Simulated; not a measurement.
# Nb4Ru4Si4, PBE: a self-consistent calculation at fixed positions

Program: an electronic-structure code (development build), plane waves with its own PAW datasets. The cell is a known structure type with other elements put in, at an estimated volume. It was generated, and needn't be a real material.

## Input

Lengths are in Å, energies in eV and positions fractional. Keys for the starting density, mixing and convergence are left out.

```yaml
crystal:
  lattice:
    - [6.429451, 0.0, 0.0]
    - [0.0, 3.876815, 0.0]
    - [0.0, 0.0, 7.381996]
  atoms:
    - { symbol: Nb, position: [0.9746, 0.25, 0.6787] }
    - { symbol: Nb, position: [0.5254, 0.75, 0.1787] }
    - { symbol: Nb, position: [0.4746, 0.25, 0.8213] }
    - { symbol: Nb, position: [0.0254, 0.75, 0.3213] }
    - { symbol: Ru, position: [0.355, 0.25, 0.4382] }
    - { symbol: Ru, position: [0.145, 0.75, 0.9382] }
    - { symbol: Ru, position: [0.855, 0.25, 0.0618] }
    - { symbol: Ru, position: [0.645, 0.75, 0.5618] }
    - { symbol: Si, position: [0.7389, 0.25, 0.3753] }
    - { symbol: Si, position: [0.7611, 0.75, 0.8753] }
    - { symbol: Si, position: [0.2389, 0.25, 0.1247] }
    - { symbol: Si, position: [0.2611, 0.75, 0.6247] }
kpoints:
  mp_grid: { grid: [3, 5, 3], shift: [0.5, 0.5, 0.5] }
magnetization:
  spin_polarized: false
scf:
  occupations: { method: fermi_dirac, width: 0.0579 }
  lower_state_search: "off"
hamiltonian:
  pseudopotentials: { kind: paw }
  xc: pbe
basis:
  ecutwfc: 420
```

## Result

- Free energy: -44275.0834 eV per cell, -3689.5903 eV per atom (its zero depends on the PAW datasets)
- Energy extrapolated to zero smearing: -44275.0229 eV per cell
- Valence electrons: 132
- k-points at the start of the run: 12
- Spin: not polarised

Electrons near each atom are the smooth valence density's integral over a sphere (radii in Å: Nb 1.40, Ru 1.40, Si 1.40). The spheres may overlap, only waves up to 11 Å⁻¹ are summed, and the values aren't ionic charges.

| Atom | Electrons |
|---|---|
| Nb 1 | 11.26 |
| Nb 2 | 11.26 |
| Nb 3 | 11.26 |
| Nb 4 | 11.26 |
| Ru 5 | 15.42 |
| Ru 6 | 15.42 |
| Ru 7 | 15.42 |
| Ru 8 | 15.42 |
| Si 9 | 3.98 |
| Si 10 | 3.98 |
| Si 11 | 3.98 |
| Si 12 | 3.98 |

Long-wave Fourier components of the smooth valence density, as the integral over the cell of the density times exp(-iG·r), in electrons:

| h k l | d, Å | Re | Im |
|---|---|---|---|
| 1 0 1 | 4.848 | 13.2 | 0.00 |
| 1 0 -1 | 4.848 | 13.2 | 0.00 |
| 0 0 2 | 3.691 | 11.9 | 0.00 |
| 0 1 1 | 3.432 | 7.22 | 0.00 |
| 0 1 -1 | 3.432 | -7.22 | 0.00 |
| 2 0 0 | 3.215 | 12.0 | 0.00 |
| 1 0 2 | 3.201 | 21.1 | 0.00 |
| 1 0 -2 | 3.201 | -21.1 | 0.00 |
| 1 1 1 | 3.028 | 23.5 | 0.00 |
| 1 1 -1 | 3.028 | 23.5 | 0.00 |
| 1 -1 1 | 3.028 | -23.5 | 0.00 |
| 1 -1 -1 | 3.028 | -23.5 | 0.00 |
| 2 0 1 | 2.947 | 6.10 | 0.00 |
| 2 0 -1 | 2.947 | -6.10 | 0.00 |

This state isn't known to be the ground state.
